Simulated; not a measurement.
# Re2Ga2Si2, PBE with spin-orbit coupling: a self-consistent calculation at fixed positions

Program: an electronic-structure code (development build), plane waves with its own PAW datasets. The cell matches entry 4345680 of the Crystallography Open Database, at 1.030 times its volume per atom.

## Input

Lengths are in Å, energies in eV and positions fractional. Keys for the starting density, mixing and convergence are left out.

```yaml
crystal:
  lattice:
    - [3.225712, 0.0, 0.0]
    - [0.0, 3.225712, 0.0]
    - [0.0, 0.0, 8.133455]
  atoms:
    - { symbol: Re, position: [0.75, 0.75, 0.73063] }
    - { symbol: Re, position: [0.25, 0.25, 0.26937] }
    - { symbol: Ga, position: [0.25, 0.25, 0.9146] }
    - { symbol: Ga, position: [0.75, 0.75, 0.0854] }
    - { symbol: Si, position: [0.75, 0.75, 0.4152] }
    - { symbol: Si, position: [0.25, 0.25, 0.5848] }
kpoints:
  mp_grid: { grid: [6, 6, 3], shift: [0.0, 0.0, 0.0] }
magnetization:
  noncollinear: true
  spin_orbit: true
scf:
  occupations: { method: fermi_dirac, width: 0.1093 }
hamiltonian:
  pseudopotentials: { kind: paw_fr }
  xc: pbe
basis:
  ecutwfc: 420
```

## Result

- Free energy: -30629.3585 eV per cell, -5104.8931 eV per atom (its zero depends on the PAW datasets)
- Energy extrapolated to zero smearing: -30629.3506 eV per cell
- Valence electrons: 64
- k-points at the start of the run: 20
- Spin: spinor wavefunctions, with every site's spin moment under 0.01 μB

Electrons near each atom are the smooth valence density's integral over a sphere (radii in Å: Re 1.40, Ga 1.40, Si 1.40). The spheres may overlap, only waves up to 11 Å⁻¹ are summed, and the values aren't ionic charges.

| Atom | Electrons |
|---|---|
| Re 1 | 13.85 |
| Re 2 | 13.85 |
| Ga 3 | 12.39 |
| Ga 4 | 12.39 |
| Si 5 | 3.87 |
| Si 6 | 3.87 |

Long-wave Fourier components of the smooth valence density, as its integral over the cell times exp(-iG·r), in electrons:

| h k l | d, Å | Re | Im |
|---|---|---|---|
| 0 0 1 | 8.133 | 11.9 | 0.00 |
| 0 0 2 | 4.067 | -8.75 | 0.00 |
| 0 1 1 | 2.998 | -6.02 | 0.00 |
| 0 1 -1 | 2.998 | 6.02 | 0.00 |
| 1 0 1 | 2.998 | -6.02 | 0.00 |
| 1 0 -1 | 2.998 | 6.02 | 0.00 |
| 0 0 3 | 2.711 | 4.70 | 0.00 |
| 0 1 2 | 2.527 | 16.7 | 0.00 |
| 0 1 -2 | 2.527 | -16.7 | 0.00 |
| 1 0 2 | 2.527 | 16.7 | 0.00 |
| 1 0 -2 | 2.527 | -16.7 | 0.00 |
| 1 1 0 | 2.281 | -27.3 | 0.00 |
| 1 -1 0 | 2.281 | 27.3 | 0.00 |
| 1 1 1 | 2.196 | -11.1 | 0.00 |

This state isn't known to be the ground state.
